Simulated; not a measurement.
# RbHgF3, r2SCAN with spin-orbit coupling: a self-consistent calculation at fixed positions

Program: an electronic-structure code (development build), plane waves with its own PAW datasets. The cell is strained, with displaced atoms. It was generated, and needn't be a real material.

## Input

Lengths are in Å, energies in eV and positions fractional. Keys for the starting density, mixing and convergence are left out.

```yaml
crystal:
  lattice:
    - [4.469014, 0.000766, -0.006135]
    - [0.000766, 4.477701, -0.001228]
    - [-0.006135, -0.001228, 4.467413]
  atoms:
    - { symbol: Rb, position: [0.004015, 0.992163, 0.009753] }
    - { symbol: Hg, position: [0.445343, 0.492895, 0.55307] }
    - { symbol: F, position: [0.005717, 0.533303, 0.528302] }
    - { symbol: F, position: [0.51335, 0.01422, 0.550955] }
    - { symbol: F, position: [0.483884, 0.430289, 0.029076] }
kpoints:
  mp_grid: { grid: [4, 4, 4], shift: [0.0, 0.0, 0.0] }
magnetization:
  noncollinear: true
  spin_orbit: true
scf:
  occupations: { method: fermi_dirac, width: 0.0163 }
hamiltonian:
  pseudopotentials: { kind: paw_fr }
  xc: r2scan
basis:
  ecutwfc: 500
```

## Result

- Free energy: -19507.5166 eV per cell, -3901.5033 eV per atom (its zero depends on the PAW datasets)
- Energy extrapolated to zero smearing: -19507.5166 eV per cell
- Valence electrons: 50
- k-points at the start of the run: 36
- Spin: spinor wavefunctions, with every site's spin moment under 0.01 μB

Electrons near each atom are the smooth valence density's integral over a sphere (radii in Å: Rb 1.40, Hg 1.40, F 0.96). The spheres may overlap, only waves up to 11 Å⁻¹ are summed, and the values aren't ionic charges.

| Atom | Electrons |
|---|---|
| Rb 1 | 7.45 |
| Hg 2 | 18.64 |
| F 3 | 6.75 |
| F 4 | 6.71 |
| F 5 | 6.71 |

Long-wave Fourier components of the smooth valence density, as the integral over the cell of the density times exp(-iG·r), in electrons:

| h k l | d, Å | Re | Im |
|---|---|---|---|
| 0 1 0 | 4.478 | -15.4 | -2.36 |
| 1 0 0 | 4.469 | -15.2 | -5.78 |
| 0 0 1 | 4.467 | -14.9 | 6.76 |
| 1 0 -1 | 3.164 | 9.04 | 7.22 |
| 1 1 0 | 3.164 | 10.3 | 10.3 |
| 0 1 -1 | 3.163 | 12.0 | 0.47 |
| 1 -1 0 | 3.163 | 11.0 | 0.60 |
| 0 1 1 | 3.162 | 11.4 | -5.08 |
| 1 0 1 | 3.155 | 11.4 | -0.83 |
| 1 1 -1 | 2.585 | 8.90 | -3.19 |
| 1 -1 -1 | 2.583 | 9.00 | -3.94 |
| 1 -1 1 | 2.579 | 6.57 | -4.17 |
| 1 1 1 | 2.579 | 6.17 | -3.40 |
| 0 2 0 | 2.239 | 23.1 | 1.88 |

This state isn't known to be the ground state.
